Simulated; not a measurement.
# SrH2, r2SCAN: a self-consistent calculation at fixed positions

Program: an electronic-structure code (development build), plane waves with its own PAW datasets. The cell is a known structure type with other elements put in, at an estimated volume. It was generated, and needn't be a real material.

## Input

Lengths are in Å, energies in eV and positions fractional. Keys for the starting density, mixing and convergence are left out.

```yaml
crystal:
  lattice:
    - [0.0, 4.096352, 0.0]
    - [4.096352, 0.0, 0.0]
    - [2.048176, 2.048176, -3.368242]
  atoms:
    - { symbol: Sr, position: [0.0, 0.0, 0.0] }
    - { symbol: H, position: [0.412, 0.412, 0.176] }
    - { symbol: H, position: [0.588, 0.588, 0.824] }
kpoints:
  mp_grid: { grid: [5, 5, 5], shift: [0.0, 0.0, 0.5] }
magnetization:
  spin_polarized: false
scf:
  occupations: { method: cold, width: 0.181 }
  lower_state_search: "off"
hamiltonian:
  pseudopotentials: { kind: paw }
  xc: r2scan
basis:
  ecutwfc: 500
```

## Result

- Free energy: -3586.7908 eV per cell, -1195.5969 eV per atom (its zero depends on the PAW datasets)
- Energy extrapolated to zero smearing: -3586.7936 eV per cell
- Valence electrons: 12
- k-points at the start of the run: 18
- Spin: not polarised

Electrons near each atom are the smooth valence density's integral over a sphere (radii in Å: Sr 1.40, H 0.66). The spheres may overlap, only waves up to 11 Å⁻¹ are summed, and the values aren't ionic charges.

| Atom | Electrons |
|---|---|
| Sr 1 | 7.95 |
| H 2 | 0.60 |
| H 3 | 0.60 |

Long-wave Fourier components of the smooth valence density, as the integral over the cell of the density times exp(-iG·r), in electrons:

| h k l | d, Å | Re | Im |
|---|---|---|---|
| 0 1 0 | 3.500 | 4.08 | 0.00 |
| 0 1 1 | 3.500 | 4.08 | 0.00 |
| 1 0 0 | 3.500 | 4.08 | 0.00 |
| 1 0 1 | 3.500 | 4.08 | 0.00 |
| 0 0 1 | 3.368 | 5.52 | 0.00 |
| 1 1 1 | 2.897 | 5.91 | 0.00 |
| 1 -1 0 | 2.897 | 5.91 | 0.00 |
| 1 1 0 | 2.196 | 3.31 | 0.00 |
| 1 1 2 | 2.196 | 3.31 | 0.00 |
| 1 -1 1 | 2.196 | 3.31 | 0.00 |
| 1 -1 -1 | 2.196 | 3.31 | 0.00 |
| 0 2 1 | 2.048 | 3.31 | 0.00 |
| 2 0 1 | 2.048 | 3.31 | 0.00 |
| 0 1 2 | 1.969 | 2.35 | 0.00 |

This state isn't known to be the ground state.
